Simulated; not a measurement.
# TlO4, r2SCAN: a self-consistent calculation at fixed positions

Program: an electronic-structure code (development build), plane waves with its own PAW datasets. The cell is a crystal's, with a point defect. It was generated, and needn't be a real material.

## Input

Lengths are in Å, energies in eV and positions fractional. Keys for the starting density, mixing and convergence are left out.

```yaml
crystal:
  lattice:
    - [0.003314, 3.855721, 3.872146]
    - [3.873631, -0.001919, 3.877378]
    - [3.882003, 3.869326, -0.010291]
  atoms:
    - { symbol: Tl, position: [0.505931, 0.52696, 0.500481] }
    - { symbol: O, position: [0.139982, 0.104999, 0.14472] }
    - { symbol: O, position: [0.687161, 0.086815, 0.098568] }
    - { symbol: O, position: [0.131214, 0.113489, 0.532456] }
    - { symbol: O, position: [0.097563, 0.595483, 0.167452] }
kpoints:
  mp_grid: { grid: [4, 4, 4], shift: [0.5, 0.5, 0.5] }
magnetization:
  spin_polarized: false
scf:
  occupations: { method: cold, width: 0.1666 }
  lower_state_search: "off"
hamiltonian:
  pseudopotentials: { kind: paw }
  xc: r2scan
basis:
  ecutwfc: 500
```

## Result

- Free energy: -13711.7920 eV per cell, -2742.3584 eV per atom (its zero depends on the PAW datasets)
- Energy extrapolated to zero smearing: -13711.7847 eV per cell
- Valence electrons: 37
- k-points at the start of the run: 32
- Spin: not polarised

Electrons near each atom are the smooth valence density's integral over a sphere (radii in Å: Tl 1.40, O 0.95). The spheres may overlap, only waves up to 11 Å⁻¹ are summed, and the values aren't ionic charges.

| Atom | Electrons |
|---|---|
| Tl 1 | 10.98 |
| O 2 | 5.09 |
| O 3 | 5.09 |
| O 4 | 5.10 |
| O 5 | 5.09 |

Long-wave Fourier components of the smooth valence density, as its integral over the cell times exp(-iG·r), in electrons:

| h k l | d, Å | Re | Im |
|---|---|---|---|
| 0 0 1 | 4.485 | -4.46 | -10.5 |
| 0 1 0 | 4.472 | -1.09 | -4.71 |
| 1 1 1 | 4.469 | -5.34 | 11.4 |
| 1 0 0 | 4.464 | -0.31 | -5.55 |
| 1 1 0 | 3.880 | 7.73 | -2.03 |
| 0 1 1 | 3.876 | 7.80 | -2.11 |
| 1 0 1 | 3.863 | 5.58 | -1.02 |
| 1 0 -1 | 2.744 | 7.19 | 5.99 |
| 0 1 -1 | 2.743 | 6.84 | 0.42 |
| 1 1 2 | 2.740 | 8.42 | -4.22 |
| 1 2 1 | 2.740 | 4.92 | -0.01 |
| 1 -1 0 | 2.732 | 6.58 | 1.96 |
| 2 1 1 | 2.732 | 5.53 | 3.84 |
| 1 1 -1 | 2.343 | -7.98 | 5.89 |

This state isn't known to be the ground state.
